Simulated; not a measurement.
# HgC4F6, PBE: a self-consistent calculation at fixed positions

Program: an electronic-structure code (development build), plane waves with its own PAW datasets. The cell is strained, with displaced atoms. It was generated, and needn't be a real material.

## Input

Lengths are in Å, energies in eV and positions fractional. Keys for the starting density, mixing and convergence are left out.

```yaml
crystal:
  lattice:
    - [4.922092, -0.033483, 0.008625]
    - [-1.716906, 5.442772, 0.00104]
    - [-2.075478, -2.29849, 5.523729]
  atoms:
    - { symbol: Hg, position: [5.4e-05, 0.005459, 0.000995] }
    - { symbol: C, position: [0.213185, 0.130625, 0.800809] }
    - { symbol: C, position: [0.787637, 0.876578, 0.1899] }
    - { symbol: F, position: [0.381179, 0.009596, 0.742845] }
    - { symbol: F, position: [0.615022, 0.983922, 0.25309] }
    - { symbol: C, position: [0.198233, 0.330589, 0.744949] }
    - { symbol: C, position: [0.818382, 0.676544, 0.265679] }
    - { symbol: F, position: [0.32024, 0.407242, 0.621413] }
    - { symbol: F, position: [0.666982, 0.590666, 0.383378] }
    - { symbol: F, position: [0.021421, 0.449979, 0.778924] }
    - { symbol: F, position: [0.965782, 0.533673, 0.217879] }
kpoints:
  mp_grid: { grid: [4, 4, 3], shift: [0.5, 0.5, 0.0] }
magnetization:
  spin_polarized: false
scf:
  occupations: { method: gaussian, width: 0.2577 }
  lower_state_search: "off"
hamiltonian:
  pseudopotentials: { kind: paw }
  xc: pbe
basis:
  ecutwfc: 420
```

## Result

- Free energy: -19658.4924 eV per cell, -1787.1357 eV per atom (its zero depends on the PAW datasets)
- Energy extrapolated to zero smearing: -19658.4924 eV per cell
- Valence electrons: 78
- k-points at the start of the run: 24
- Spin: not polarised

Electrons near each atom are the smooth valence density's integral over a sphere (radii in Å: Hg 1.40, C 1.06, F 0.96). The spheres may overlap, only waves up to 11 Å⁻¹ are summed, and the values aren't ionic charges.

| Atom | Electrons |
|---|---|
| Hg 1 | 18.96 |
| C 2 | 5.14 |
| C 3 | 5.07 |
| F 4 | 6.88 |
| F 5 | 6.90 |
| C 6 | 6.27 |
| C 7 | 5.70 |
| F 8 | 7.01 |
| F 9 | 6.90 |
| F 10 | 6.90 |
| F 11 | 6.90 |

Long-wave Fourier components of the smooth valence density, as its integral over the cell times exp(-iG·r), in electrons:

| h k l | d, Å | Re | Im |
|---|---|---|---|
| 0 0 1 | 5.529 | 11.5 | 0.16 |
| 0 1 0 | 5.012 | 8.05 | -1.06 |
| 0 1 -1 | 4.729 | 4.40 | -0.56 |
| 1 0 -1 | 4.399 | -5.75 | 0.15 |
| 1 -1 0 | 4.226 | 15.6 | 1.06 |
| 1 0 0 | 4.221 | 16.2 | 0.02 |
| 1 -1 -1 | 3.550 | 7.97 | 0.53 |
| 1 -1 1 | 3.194 | 4.37 | 0.62 |
| 0 1 1 | 3.157 | 33.6 | -0.76 |
| 1 1 -1 | 3.106 | 7.53 | 0.04 |
| 1 0 -2 | 2.979 | 14.4 | 0.70 |
| 0 1 -2 | 2.948 | 13.1 | 0.73 |
| 1 0 1 | 2.817 | 40.2 | 0.37 |
| 0 0 2 | 2.764 | -14.2 | -0.54 |

This state isn't known to be the ground state.
